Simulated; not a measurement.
# CuLaO2Rh3Lu3, a composed functional +U: a self-consistent calculation at fixed positions

Program: an electronic-structure code (development build), plane waves with its own PAW datasets. The cell is a stack of two films. It was generated, and needn't be a real material.

## Input

Lengths are in Å, energies in eV and positions fractional. Keys for the starting density, mixing and convergence are left out.

```yaml
crystal:
  lattice:
    - [3.628134, 0.006736, 0.000897]
    - [-0.010182, -5.478545, 0.004066]
    - [0.002611, -0.007831, 10.536079]
  atoms:
    - { symbol: Cu, position: [0.692699, 0.026817, 0.182546], spin: 1.0 }
    - { symbol: La, position: [0.194334, 0.530313, 0.172882], spin: 0.0 }
    - { symbol: O, position: [0.692685, 0.303486, 0.253064], spin: 0.0 }
    - { symbol: O, position: [0.696829, 0.745062, 0.106337], spin: 0.0 }
    - { symbol: Rh, position: [0.174535, 0.956953, 0.503975], spin: 1.0 }
    - { symbol: Rh, position: [0.200374, 0.453588, 0.686785], spin: 1.0 }
    - { symbol: Rh, position: [0.180704, 0.945399, 0.872513], spin: 1.0 }
    - { symbol: Lu, position: [0.685287, 0.440818, 0.50102], spin: 0.0 }
    - { symbol: Lu, position: [0.707476, 0.952728, 0.684363], spin: 0.0 }
    - { symbol: Lu, position: [0.704641, 0.441608, 0.869347], spin: 0.0 }
kpoints:
  mp_grid: { grid: [5, 4, 2], shift: [0.0, 0.5, 0.5] }
magnetization:
  spin_polarized: true
scf:
  occupations: { method: fermi_dirac }
  lower_state_search: "off"
hamiltonian:
  pseudopotentials: { kind: paw }
  xc:
    exchange: { pbe: { weight: 1.0, kappa: 0.659, mu: 0.1611 } }
    correlation: { pbe: 1.0 }
  hubbard:
    projectors: all-electron-ortho-atomic
    sites: [{ species: Cu, l: d, u: 4.36, j: 0.85 }]
basis:
  ecutwfc: 420
```

## Result

- Free energy: -76932.4871 eV per cell, -7693.2487 eV per atom (its zero depends on the PAW datasets)
- Energy extrapolated to zero smearing: -76932.3949 eV per cell
- Valence electrons: 168
- k-points at the start of the run: 20
- Spin: collinear, with every site's spin moment under 0.01 μB

Electrons near each atom are the smooth valence density's integral over a sphere (radii in Å: Cu 1.40, La 1.40, O 0.95, Rh 1.40, Lu 1.40). The spheres may overlap, only waves up to 11 Å⁻¹ are summed, and the values aren't ionic charges.

| Atom | Electrons |
|---|---|
| Cu 1 | 19.71 |
| La 2 | 8.42 |
| O 3 | 5.75 |
| O 4 | 5.73 |
| Rh 5 | 16.10 |
| Rh 6 | 16.33 |
| Rh 7 | 16.05 |
| Lu 8 | 22.88 |
| Lu 9 | 23.16 |
| Lu 10 | 22.91 |

Eigenvalues of the Hubbard occupation matrices (spin up; spin down):

- Cu 1 3d: 0.85 0.98 0.99 0.99 1.00; 0.85 0.98 0.99 0.99 1.00

Long-wave Fourier components of the smooth valence density, as its integral over the cell times exp(-iG·r), in electrons:

| h k l | d, Å | Re | Im |
|---|---|---|---|
| 0 0 1 | 10.536 | -11.8 | 31.8 |
| 0 1 0 | 5.479 | 1.83 | -5.78 |
| 0 0 2 | 5.268 | -10.8 | -15.6 |
| 0 1 1 | 4.864 | -0.54 | -0.71 |
| 0 1 -1 | 4.858 | 5.49 | 10.6 |
| 0 1 2 | 3.800 | -6.22 | -15.8 |
| 0 1 -2 | 3.795 | -22.8 | 21.0 |
| 1 0 0 | 3.628 | -10.2 | 38.9 |
| 0 0 3 | 3.512 | -47.1 | 16.2 |
| 1 0 1 | 3.431 | 5.18 | 7.62 |
| 1 0 -1 | 3.430 | -5.76 | -2.27 |
| 1 -1 0 | 3.030 | -5.94 | -13.0 |
| 1 1 0 | 3.020 | 18.9 | -1.16 |
| 1 0 2 | 2.989 | 11.8 | -4.20 |

This state isn't known to be the ground state.
